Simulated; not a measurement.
# BiLa, r2SCAN: a self-consistent calculation at fixed positions

Program: an electronic-structure code (development build), plane waves with its own PAW datasets. The cell is a known structure type with other elements put in, then strained and with its atoms displaced. It was generated, and needn't be a real material.

## Input

Lengths are in Å, energies in eV and positions fractional. Keys for the starting density, mixing and convergence are left out.

```yaml
crystal:
  lattice:
    - [3.792864, -0.032498, 0.037636]
    - [-0.032498, 3.886474, -0.001267]
    - [0.03177, -0.001069, 3.233845]
  atoms:
    - { symbol: Bi, position: [0.532215, 0.506935, 0.539268] }
    - { symbol: La, position: [0.954294, 0.976545, 0.94207] }
kpoints:
  mp_grid: { grid: [5, 5, 6], shift: [0.5, 0.5, 0.5] }
magnetization:
  spin_polarized: false
scf:
  occupations: { method: fermi_dirac }
  lower_state_search: "off"
hamiltonian:
  pseudopotentials: { kind: paw }
  xc: r2scan
basis:
  ecutwfc: 500
```

## Result

- Free energy: -18675.7613 eV per cell, -9337.8807 eV per atom (its zero depends on the PAW datasets)
- Energy extrapolated to zero smearing: -18675.7491 eV per cell
- Valence electrons: 26
- k-points at the start of the run: 75
- Spin: not polarised

Electrons near each atom are the smooth valence density's integral over a sphere (radii in Å: Bi 1.40, La 1.40). The spheres may overlap, only waves up to 11 Å⁻¹ are summed, and the values aren't ionic charges.

| Atom | Electrons |
|---|---|
| Bi 1 | 13.34 |
| La 2 | 8.60 |

Long-wave Fourier components of the smooth valence density, as its integral over the cell times exp(-iG·r), in electrons:

| h k l | d, Å | Re | Im |
|---|---|---|---|
| 0 1 0 | 3.886 | -4.26 | 1.31 |
| 1 0 0 | 3.792 | -4.22 | 3.65 |
| 0 0 1 | 3.233 | -4.23 | 3.77 |
| 1 -1 0 | 2.737 | 10.4 | -0.65 |
| 1 1 0 | 2.691 | 9.70 | -0.30 |
| 0 1 -1 | 2.486 | 8.72 | 0.69 |
| 0 1 1 | 2.485 | 8.29 | -0.49 |
| 1 0 1 | 2.485 | 7.76 | -1.09 |
| 1 0 -1 | 2.437 | 8.62 | 0.08 |
| 1 -1 1 | 2.104 | -2.86 | 2.65 |
| 1 1 1 | 2.083 | -2.89 | 3.31 |
| 1 -1 -1 | 2.074 | -3.03 | -0.76 |
| 1 1 -1 | 2.055 | -2.99 | 0.07 |
| 0 2 0 | 1.943 | 5.14 | 0.00 |

This state isn't known to be the ground state.
